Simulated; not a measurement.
# Cl2V5Se4P, a composed functional: a self-consistent calculation at fixed positions

Program: an electronic-structure code (development build), plane waves with its own PAW datasets. The cell is a known structure type with other elements put in, at an estimated volume. It was generated, and needn't be a real material.

## Input

Lengths are in Å, energies in eV and positions fractional. Keys for the starting density, mixing and convergence are left out.

```yaml
crystal:
  lattice:
    - [-7.282923, 0.0, 0.0]
    - [0.0, 0.0, 6.15151]
    - [0.0, 5.476692, 3.075755]
  atoms:
    - { symbol: Cl, position: [0.5, 0.29, 0.6536] }
    - { symbol: Cl, position: [0.5, 0.9436, 0.3464] }
    - { symbol: V, position: [0.7792, 0.68167, 0.38202] }
    - { symbol: V, position: [0.2208, 0.06369, 0.61798] }
    - { symbol: V, position: [0.2208, 0.68167, 0.38202] }
    - { symbol: V, position: [0.7792, 0.06369, 0.61798] }
    - { symbol: Se, position: [0.0, 0.11184, 0.29612] }
    - { symbol: Se, position: [0.0, 0.40796, 0.70388] }
    - { symbol: V, position: [0.5, 0.40207, 0.0] }
    - { symbol: Se, position: [0.7723, 0.6499, 0.0] }
    - { symbol: Se, position: [0.2277, 0.6499, 0.0] }
    - { symbol: P, position: [0.0, 0.4602, 0.0] }
kpoints:
  mp_grid: { grid: [3, 4, 4], shift: [0.5, 0.0, 0.0] }
magnetization:
  spin_polarized: false
scf:
  occupations: { method: methfessel_paxton, width: 0.0314 }
  lower_state_search: "off"
hamiltonian:
  pseudopotentials: { kind: paw }
  xc: { exchange: r2scan, correlation: pbe }
basis:
  ecutwfc: 500
```

## Result

- Free energy: -39414.4194 eV per cell, -3284.5350 eV per atom (its zero depends on the PAW datasets)
- Energy extrapolated to zero smearing: -39414.4191 eV per cell
- Valence electrons: 148
- k-points at the start of the run: 14
- Spin: not polarised

Electrons near each atom are the smooth valence density's integral over a sphere (radii in Å: Cl 1.28, V 1.40, Se 1.40, P 1.39). The spheres may overlap, only waves up to 11 Å⁻¹ are summed, and the values aren't ionic charges.

| Atom | Electrons |
|---|---|
| Cl 1 | 6.30 |
| Cl 2 | 6.30 |
| V 3 | 11.90 |
| V 4 | 11.90 |
| V 5 | 11.90 |
| V 6 | 11.90 |
| Se 7 | 15.53 |
| Se 8 | 15.53 |
| V 9 | 11.88 |
| Se 10 | 15.58 |
| Se 11 | 15.58 |
| P 12 | 6.24 |

Long-wave Fourier components of the smooth valence density, as its integral over the cell times exp(-iG·r), in electrons:

| h k l | d, Å | Re | Im |
|---|---|---|---|
| 1 0 0 | 7.283 | 22.5 | 0.00 |
| 0 0 1 | 5.477 | -4.50 | 0.00 |
| 0 1 0 | 5.364 | -14.9 | 6.80 |
| 0 1 1 | 5.364 | -14.9 | 6.80 |
| 1 0 1 | 4.377 | -11.2 | 0.00 |
| 1 0 -1 | 4.377 | -11.2 | 0.00 |
| 1 1 0 | 4.319 | 0.88 | -2.41 |
| 1 1 1 | 4.319 | 0.88 | -2.41 |
| 1 -1 0 | 4.319 | 0.88 | 2.41 |
| 1 -1 -1 | 4.319 | 0.88 | 2.41 |
| 2 0 0 | 3.642 | -13.7 | 0.00 |
| 0 1 2 | 3.140 | -47.4 | 16.4 |
| 0 1 -1 | 3.140 | -47.4 | 16.4 |
| 0 2 1 | 3.076 | -24.6 | 17.1 |

This state isn't known to be the ground state.
